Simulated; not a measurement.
# Cl6Cs2Cr2, a composed functional: a self-consistent calculation at fixed positions

Program: an electronic-structure code (development build), plane waves with its own PAW datasets. The cell is a known structure type with other elements put in, at an estimated volume. It was generated, and needn't be a real material.

## Input

Lengths are in Å, energies in eV and positions fractional. Keys for the starting density, mixing and convergence are left out.

```yaml
crystal:
  lattice:
    - [3.610966, 6.254372, 0.0]
    - [-3.610966, 6.254372, 0.0]
    - [0.0, 0.0, 6.01811]
  atoms:
    - { symbol: Cl, position: [0.159, 0.159, 0.25] }
    - { symbol: Cl, position: [0.841, 0.318, 0.75] }
    - { symbol: Cl, position: [0.682, 0.159, 0.25] }
    - { symbol: Cl, position: [0.841, 0.841, 0.75] }
    - { symbol: Cl, position: [0.159, 0.682, 0.25] }
    - { symbol: Cl, position: [0.318, 0.841, 0.75] }
    - { symbol: Cs, position: [0.3333, 0.3334, 0.75] }
    - { symbol: Cs, position: [0.6666, 0.6667, 0.25] }
    - { symbol: Cr, position: [0.0, 0.0, 0.0] }
    - { symbol: Cr, position: [0.0, 0.0, 0.5] }
kpoints:
  mp_grid: { grid: [2, 2, 2], shift: [0, 0, 0] }
magnetization:
  spin_polarized: false
scf:
  occupations: { method: fermi_dirac }
hamiltonian:
  pseudopotentials: { kind: paw }
  xc:
    exchange: hjs_pbesol
    correlation: pbesol
    exx: { coeff: 0.259, omega: 0.175 }
basis:
  ecutwfc: 420
```

## Result

The hybrid ran on the mesh above. Its free energy and density were then corrected to a 3×3×3 mesh, by adding the change that a PBEsol run showed between the two meshes.

- Free energy: -24357.0288 eV per cell, -2435.7029 eV per atom (its zero depends on the PAW datasets)
- Valence electrons: 88
- k-points at the start of the run: 6
- Spin: not polarised

Electrons near each atom are the smooth valence density's integral over a sphere (radii in Å: Cl 1.28, Cs 1.40, Cr 1.40). The spheres may overlap, only waves up to 11 Å⁻¹ are summed, and the values aren't ionic charges.

| Atom | Electrons |
|---|---|
| Cl 1 | 6.25 |
| Cl 2 | 6.25 |
| Cl 3 | 6.25 |
| Cl 4 | 6.25 |
| Cl 5 | 6.25 |
| Cl 6 | 6.25 |
| Cs 7 | 6.68 |
| Cs 8 | 6.68 |
| Cr 9 | 13.07 |
| Cr 10 | 13.07 |

Long-wave Fourier components of the smooth valence density, as its integral over the cell times exp(-iG·r), in electrons:

| h k l | d, Å | Re | Im |
|---|---|---|---|
| 0 1 0 | 6.254 | 26.2 | 0.00 |
| 1 0 0 | 6.254 | 26.2 | 0.00 |
| 1 1 0 | 6.254 | 26.2 | 0.00 |
| 0 1 1 | 4.337 | 1.00 | 0.00 |
| 0 1 -1 | 4.337 | -1.00 | 0.00 |
| 1 0 1 | 4.337 | 1.00 | 0.00 |
| 1 0 -1 | 4.337 | -1.00 | 0.00 |
| 1 1 1 | 4.337 | -1.00 | 0.00 |
| 1 1 -1 | 4.337 | 1.00 | 0.00 |
| 1 -1 0 | 3.611 | 20.1 | 0.01 |
| 1 2 0 | 3.611 | 20.1 | 0.00 |
| 2 1 0 | 3.611 | 20.1 | 0.00 |
| 0 2 0 | 3.127 | 4.76 | 0.00 |
| 2 0 0 | 3.127 | 4.76 | 0.00 |

This state isn't known to be the ground state.
